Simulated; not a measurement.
# YSi2Ir2, a composed functional: a self-consistent calculation at fixed positions

Program: an electronic-structure code (development build), plane waves with its own PAW datasets. The cell is a known structure type with other elements put in, at an estimated volume. It was generated, and needn't be a real material.

## Input

Lengths are in Å, energies in eV and positions fractional. Keys for the starting density, mixing and convergence are left out.

```yaml
crystal:
  lattice:
    - [0.0, 3.916497, 0.0]
    - [3.916497, 0.0, 0.0]
    - [1.958249, 1.958249, -5.084201]
  atoms:
    - { symbol: "Y", position: [0.0, 0.0, 0.0] }
    - { symbol: Si, position: [0.3963, 0.3963, 0.2074] }
    - { symbol: Si, position: [0.6037, 0.6037, 0.7926] }
    - { symbol: Ir, position: [0.75, 0.25, 0.5] }
    - { symbol: Ir, position: [0.25, 0.75, 0.5] }
kpoints:
  mp_grid: { grid: [5, 5, 4], shift: [0.5, 0.5, 0.0] }
magnetization:
  spin_polarized: false
scf:
  occupations: { method: fermi_dirac }
  lower_state_search: "off"
hamiltonian:
  pseudopotentials: { kind: paw }
  xc:
    exchange: { pbe: { weight: 1.0, kappa: 0.93, mu: 0.1241 } }
    correlation: pbe
basis:
  ecutwfc: 420
```

## Result

- Free energy: -28605.2351 eV per cell, -5721.0470 eV per atom (its zero depends on the PAW datasets)
- Energy extrapolated to zero smearing: -28605.1915 eV per cell
- Valence electrons: 53
- k-points at the start of the run: 33
- Spin: not polarised

Electrons near each atom are the smooth valence density's integral over a sphere (radii in Å: Y 1.40, Si 1.40, Ir 1.40). The spheres may overlap, only waves up to 11 Å⁻¹ are summed, and the values aren't ionic charges.

| Atom | Electrons |
|---|---|
| Y 1 | 9.01 |
| Si 2 | 4.17 |
| Si 3 | 4.17 |
| Ir 4 | 16.25 |
| Ir 5 | 16.25 |

Long-wave Fourier components of the smooth valence density, as its integral over the cell times exp(-iG·r), in electrons:

| h k l | d, Å | Re | Im |
|---|---|---|---|
| 0 0 1 | 5.084 | -18.4 | 0.00 |
| 0 1 0 | 3.655 | 3.74 | 0.00 |
| 0 1 1 | 3.655 | 3.74 | 0.00 |
| 1 0 0 | 3.655 | 3.74 | 0.00 |
| 1 0 1 | 3.655 | 3.74 | 0.00 |
| 1 1 1 | 2.769 | -11.8 | 0.00 |
| 1 -1 0 | 2.769 | -11.9 | 0.00 |
| 0 1 2 | 2.563 | 4.69 | 0.00 |
| 1 0 2 | 2.563 | 4.69 | 0.00 |
| 0 1 -1 | 2.563 | 4.68 | 0.00 |
| 1 0 -1 | 2.563 | 4.68 | 0.00 |
| 0 0 2 | 2.542 | 19.6 | 0.00 |
| 1 1 0 | 2.432 | 19.7 | 0.00 |
| 1 1 2 | 2.432 | 19.7 | 0.00 |

This state isn't known to be the ground state.
